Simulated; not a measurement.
# Ca2Tl2, PBE: a self-consistent calculation at fixed positions

Program: an electronic-structure code (development build), plane waves with its own PAW datasets. The cell is strained, with displaced atoms. It was generated, and needn't be a real material.

## Input

Lengths are in Å, energies in eV and positions fractional. Keys for the starting density, mixing and convergence are left out.

```yaml
crystal:
  lattice:
    - [3.779237, 0.005849, -3.775325]
    - [-0.001719, 3.787272, -0.007569]
    - [3.779581, -0.009288, 3.775669]
  atoms:
    - { symbol: Ca, position: [0.014746, 0.99329, 0.003504] }
    - { symbol: Ca, position: [0.463969, 0.974861, 0.484978] }
    - { symbol: Tl, position: [0.013737, 0.508618, 0.496667] }
    - { symbol: Tl, position: [0.392059, 0.483073, 0.991177] }
kpoints:
  mp_grid: { grid: [4, 5, 4], shift: [0.5, 0.0, 0.5] }
magnetization:
  spin_polarized: false
scf:
  occupations: { method: fermi_dirac, width: 0.0134 }
  lower_state_search: "off"
hamiltonian:
  pseudopotentials: { kind: paw }
  xc: pbe
basis:
  ecutwfc: 420
```

## Result

- Free energy: -26522.6842 eV per cell, -6630.6710 eV per atom (its zero depends on the PAW datasets)
- Energy extrapolated to zero smearing: -26522.6832 eV per cell
- Valence electrons: 46
- k-points at the start of the run: 40
- Spin: not polarised

Electrons near each atom are the smooth valence density's integral over a sphere (radii in Å: Ca 1.40, Tl 1.40). The spheres may overlap, only waves up to 11 Å⁻¹ are summed, and the values aren't ionic charges.

| Atom | Electrons |
|---|---|
| Ca 1 | 8.59 |
| Ca 2 | 8.48 |
| Tl 3 | 11.41 |
| Tl 4 | 11.46 |

Long-wave Fourier components of the smooth valence density, as its integral over the cell times exp(-iG·r), in electrons:

| h k l | d, Å | Re | Im |
|---|---|---|---|
| 0 0 1 | 5.342 | 0.03 | -0.56 |
| 1 0 0 | 5.342 | 2.46 | -10.0 |
| 0 1 0 | 3.787 | -3.91 | 0.88 |
| 1 0 1 | 3.779 | -2.09 | -3.88 |
| 1 0 -1 | 3.776 | -2.33 | -3.70 |
| 0 1 -1 | 3.095 | 0.01 | -0.91 |
| 1 1 0 | 3.093 | -1.60 | 3.54 |
| 1 -1 0 | 3.086 | -1.18 | 2.86 |
| 0 1 1 | 3.085 | 0.28 | -2.69 |
| 1 1 -1 | 2.679 | 20.2 | 4.34 |
| 1 -1 1 | 2.676 | 20.8 | 3.49 |
| 1 1 1 | 2.674 | 19.4 | 5.70 |
| 0 0 2 | 2.671 | 21.9 | 1.64 |
| 2 0 0 | 2.671 | 16.6 | 6.07 |

This state isn't known to be the ground state.
